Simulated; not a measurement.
# Y2C2I2, PBE: a self-consistent calculation at fixed positions

Program: an electronic-structure code (development build), plane waves with its own PAW datasets. The cell matches entry 8103927 of the Crystallography Open Database, at 0.996 times its volume per atom.

## Input

Lengths are in Å, energies in eV and positions fractional. Keys for the starting density, mixing and convergence are left out.

```yaml
crystal:
  lattice:
    - [0.0, 3.86081, 0.0]
    - [3.582184, -1.930405, 0.0]
    - [0.540563, 0.0, -10.38396]
  atoms:
    - { symbol: "Y", position: [0.147, 0.294, 0.864] }
    - { symbol: "Y", position: [0.853, 0.706, 0.136] }
    - { symbol: C, position: [0.42366, 0.84732, 0.9694] }
    - { symbol: C, position: [0.57634, 0.15268, 0.0306] }
    - { symbol: I, position: [0.1707, 0.3414, 0.3324] }
    - { symbol: I, position: [0.8293, 0.6586, 0.6676] }
kpoints:
  mp_grid: { grid: [5, 5, 2], shift: [0.0, 0.0, 0.0] }
magnetization:
  spin_polarized: false
scf:
  occupations: { method: fermi_dirac }
  lower_state_search: "off"
hamiltonian:
  pseudopotentials: { kind: paw }
  xc: pbe
basis:
  ecutwfc: 420
```

## Result

- Free energy: -23230.2736 eV per cell, -3871.7123 eV per atom (its zero depends on the PAW datasets)
- Energy extrapolated to zero smearing: -23230.2578 eV per cell
- Valence electrons: 64
- k-points at the start of the run: 18
- Spin: not polarised

Electrons near each atom are the smooth valence density's integral over a sphere (radii in Å: Y 1.40, C 1.06, I 1.40). The spheres may overlap, only waves up to 11 Å⁻¹ are summed, and the values aren't ionic charges.

| Atom | Electrons |
|---|---|
| Y 1 | 8.95 |
| Y 2 | 8.95 |
| C 3 | 4.29 |
| C 4 | 4.29 |
| I 5 | 15.17 |
| I 6 | 15.17 |

Long-wave Fourier components of the smooth valence density, as its integral over the cell times exp(-iG·r), in electrons:

| h k l | d, Å | Re | Im |
|---|---|---|---|
| 0 0 1 | 10.384 | 4.87 | 0.00 |
| 0 0 2 | 5.192 | -10.2 | 0.00 |
| 0 1 0 | 3.577 | -13.0 | 0.00 |
| 0 0 3 | 3.461 | 17.1 | 0.00 |
| 0 1 1 | 3.438 | -1.91 | 0.00 |
| 1 0 0 | 3.398 | 13.1 | 0.00 |
| 1 -1 0 | 3.398 | 13.1 | 0.00 |
| 0 1 -1 | 3.329 | 15.1 | 0.00 |
| 1 0 1 | 3.253 | -14.2 | 0.00 |
| 1 -1 -1 | 3.253 | -14.2 | 0.00 |
| 1 0 -1 | 3.206 | 4.05 | 0.00 |
| 1 -1 1 | 3.206 | 4.05 | 0.00 |
| 0 1 2 | 3.020 | 31.5 | 0.00 |
| 0 1 -2 | 2.877 | -13.9 | 0.00 |

This state isn't known to be the ground state.
